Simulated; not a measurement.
# AuF5H, PBE: a self-consistent calculation at fixed positions

Program: an electronic-structure code (development build), plane waves with its own PAW datasets. The cell is a known structure type with other elements put in, at an estimated volume. It was generated, and needn't be a real material.

## Input

Lengths are in Å, energies in eV and positions fractional. Keys for the starting density, mixing and convergence are left out.

```yaml
crystal:
  lattice:
    - [5.400886, 0.0, 0.0]
    - [0.031365, 4.857382, 0.0]
    - [-0.551405, -1.089992, 3.403982]
  atoms:
    - { symbol: Au, position: [0.0, 0.0, 0.0] }
    - { symbol: F, position: [0.1389, 0.2717, 0.8031] }
    - { symbol: F, position: [0.8611, 0.7283, 0.1969] }
    - { symbol: F, position: [0.5, 0.5, 0.5] }
    - { symbol: F, position: [0.686, 0.1416, 0.8871] }
    - { symbol: F, position: [0.314, 0.8584, 0.1129] }
    - { symbol: H, position: [0.5, 0.5, 0.0] }
kpoints:
  mp_grid: { grid: [4, 4, 5], shift: [0.0, 0.5, 0.0] }
magnetization:
  spin_polarized: false
scf:
  occupations: { method: fermi_dirac }
  lower_state_search: "off"
hamiltonian:
  pseudopotentials: { kind: paw }
  xc: pbe
basis:
  ecutwfc: 420
```

## Result

- Free energy: -17197.2009 eV per cell, -2456.7430 eV per atom (its zero depends on the PAW datasets)
- Energy extrapolated to zero smearing: -17197.0918 eV per cell
- Valence electrons: 55
- k-points at the start of the run: 40
- Spin: not polarised

Electrons near each atom are the smooth valence density's integral over a sphere (radii in Å: Au 1.40, F 0.96, H 0.66). The spheres may overlap, only waves up to 11 Å⁻¹ are summed, and the values aren't ionic charges.

| Atom | Electrons |
|---|---|
| Au 1 | 18.54 |
| F 2 | 6.67 |
| F 3 | 6.67 |
| F 4 | 6.48 |
| F 5 | 6.66 |
| F 6 | 6.66 |
| H 7 | 0.25 |

Long-wave Fourier components of the smooth valence density, as its integral over the cell times exp(-iG·r), in electrons:

| h k l | d, Å | Re | Im |
|---|---|---|---|
| 1 0 0 | 5.333 | 11.8 | 0.00 |
| 0 1 0 | 4.626 | 14.2 | 0.00 |
| 1 -1 0 | 3.570 | 15.9 | 0.00 |
| 1 1 0 | 3.424 | 14.4 | 0.00 |
| 0 0 1 | 3.404 | 19.6 | 0.00 |
| 0 1 -1 | 3.256 | 6.16 | 0.00 |
| 1 0 -1 | 3.100 | 14.6 | 0.00 |
| 1 1 -1 | 2.943 | 7.81 | 0.00 |
| 1 0 1 | 2.684 | 15.4 | 0.00 |
| 2 0 0 | 2.667 | 6.94 | 0.00 |
| 1 -1 1 | 2.640 | -8.43 | 0.00 |
| 0 1 1 | 2.413 | 30.9 | 0.00 |
| 2 -1 0 | 2.353 | 14.6 | 0.00 |
| 1 -1 -1 | 2.318 | 7.65 | 0.00 |

This state isn't known to be the ground state.
